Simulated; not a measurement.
# Zn3Hg3N9O18, r2SCAN: a self-consistent calculation at fixed positions

Program: an electronic-structure code (development build), plane waves with its own PAW datasets. The cell is a slab in vacuum. It was generated, and needn't be a real material.

## Input

Lengths are in Å, energies in eV and positions fractional. Keys for the starting density, mixing and convergence are left out.

```yaml
crystal:
  lattice:
    - [5.23591, 0.0, 0.0]
    - [-0.353606, -7.381904, 0.0]
    - [0.0, 0.0, 27.60716692]
  atoms:
    - { symbol: Zn, position: [0.991681, 0.067856, 0.30789106] }
    - { symbol: Zn, position: [0.026068, 0.581703, 0.44685408] }
    - { symbol: Zn, position: [0.035893, 0.111375, 0.58859779] }
    - { symbol: Hg, position: [0.507398, 0.564009, 0.3085939] }
    - { symbol: Hg, position: [0.519025, 0.088741, 0.44538142] }
    - { symbol: Hg, position: [0.507791, 0.593067, 0.58609064] }
    - { symbol: "N", position: [0.510895, 0.819584, 0.37718335] }
    - { symbol: "N", position: [0.513874, 0.343066, 0.51717601] }
    - { symbol: "N", position: [0.522351, 0.853247, 0.6547285] }
    - { symbol: "N", position: [0.511227, 0.310811, 0.37812746] }
    - { symbol: "N", position: [0.524203, 0.846424, 0.51873904] }
    - { symbol: "N", position: [0.518866, 0.360986, 0.65578397] }
    - { symbol: "N", position: [0.00051, 0.564717, 0.30884083] }
    - { symbol: "N", position: [0.007872, 0.088664, 0.44887868] }
    - { symbol: "N", position: [0.023866, 0.587716, 0.58673296] }
    - { symbol: O, position: [0.496724, 0.704212, 0.41642296] }
    - { symbol: O, position: [0.51202, 0.211357, 0.55123672] }
    - { symbol: O, position: [0.527306, 0.725139, 0.68882875] }
    - { symbol: O, position: [0.491301, 0.947944, 0.34205264] }
    - { symbol: O, position: [0.515844, 0.470211, 0.48121739] }
    - { symbol: O, position: [0.519012, 0.982612, 0.61677191] }
    - { symbol: O, position: [0.228254, 0.317362, 0.37936368] }
    - { symbol: O, position: [0.262089, 0.828407, 0.51281372] }
    - { symbol: O, position: [0.267127, 0.361871, 0.65773594] }
    - { symbol: O, position: [0.764244, 0.319617, 0.37829853] }
    - { symbol: O, position: [0.782211, 0.834274, 0.5166628] }
    - { symbol: O, position: [0.781795, 0.338649, 0.65639078] }
    - { symbol: O, position: [0.010415, 0.951986, 0.409748] }
    - { symbol: O, position: [0.01962, 0.470669, 0.55216792] }
    - { symbol: O, position: [0.029458, 0.975076, 0.69210894] }
    - { symbol: O, position: [0.000332, 0.695187, 0.34682566] }
    - { symbol: O, position: [0.018603, 0.209386, 0.48433538] }
    - { symbol: O, position: [0.021321, 0.737819, 0.62113581] }
kpoints:
  mp_grid: { grid: [4, 3, 1], shift: [0.0, 0.5, 0.0] }
magnetization:
  spin_polarized: false
scf:
  occupations: { method: fermi_dirac }
  lower_state_search: "off"
hamiltonian:
  pseudopotentials: { kind: paw }
  xc: r2scan
efield:
  axis: 3
  dipole_correction: true
  amplitude: 0.178
basis:
  ecutwfc: 500
```

## Result

- Free energy: -65071.4073 eV per cell, -1971.8608 eV per atom (its zero depends on the PAW datasets)
- Energy extrapolated to zero smearing: -65070.8396 eV per cell
- Valence electrons: 249
- k-points at the start of the run: 7
- Spin: not polarised

Electrons near each atom are the smooth valence density's integral over a sphere (radii in Å: Zn 1.40, Hg 1.40, N 1.02, O 0.95). The spheres may overlap, only waves up to 11 Å⁻¹ are summed, and the values aren't ionic charges.

| Atom | Electrons |
|---|---|
| Zn 1 | 10.73 |
| Zn 2 | 10.60 |
| Zn 3 | 10.60 |
| Hg 4 | 18.45 |
| Hg 5 | 18.52 |
| Hg 6 | 18.53 |
| N 7 | 5.19 |
| N 8 | 5.26 |
| N 9 | 5.07 |
| N 10 | 5.13 |
| N 11 | 5.21 |
| N 12 | 5.23 |
| N 13 | 4.60 |
| N 14 | 5.13 |
| N 15 | 5.27 |
| O 16 | 5.59 |
| O 17 | 5.62 |
| O 18 | 5.57 |
| O 19 | 5.59 |
| O 20 | 5.60 |
| O 21 | 5.50 |
| O 22 | 5.44 |
| O 23 | 5.59 |
| O 24 | 5.64 |
| O 25 | 5.67 |
| O 26 | 5.62 |
| O 27 | 5.51 |
| O 28 | 5.44 |
| O 29 | 5.75 |
| O 30 | 5.18 |
| O 31 | 5.56 |
| O 32 | 5.68 |
| O 33 | 5.43 |

Long-wave Fourier components of the smooth valence density, as its integral over the cell times exp(-iG·r), in electrons:

| h k l | d, Å | Re | Im |
|---|---|---|---|
| 0 0 1 | 27.607 | -182 | -16.5 |
| 0 0 2 | 13.804 | 45.7 | 9.11 |
| 0 0 3 | 9.202 | 41.8 | 11.6 |
| 0 1 0 | 7.382 | -8.53 | 7.55 |
| 0 1 1 | 7.131 | 2.05 | -0.01 |
| 0 1 -1 | 7.131 | 3.68 | -3.49 |
| 0 0 4 | 6.902 | -35.8 | -15.4 |
| 0 1 2 | 6.510 | 12.7 | 0.32 |
| 0 1 -2 | 6.510 | 2.71 | -16.2 |
| 0 1 3 | 5.758 | -23.0 | -13.9 |
| 0 1 -3 | 5.758 | -0.34 | 31.8 |
| 0 0 5 | 5.521 | -5.92 | -5.50 |
| 1 0 0 | 5.230 | -29.2 | 0.51 |
| 1 0 1 | 5.138 | 23.8 | 0.14 |

This state isn't known to be the ground state.
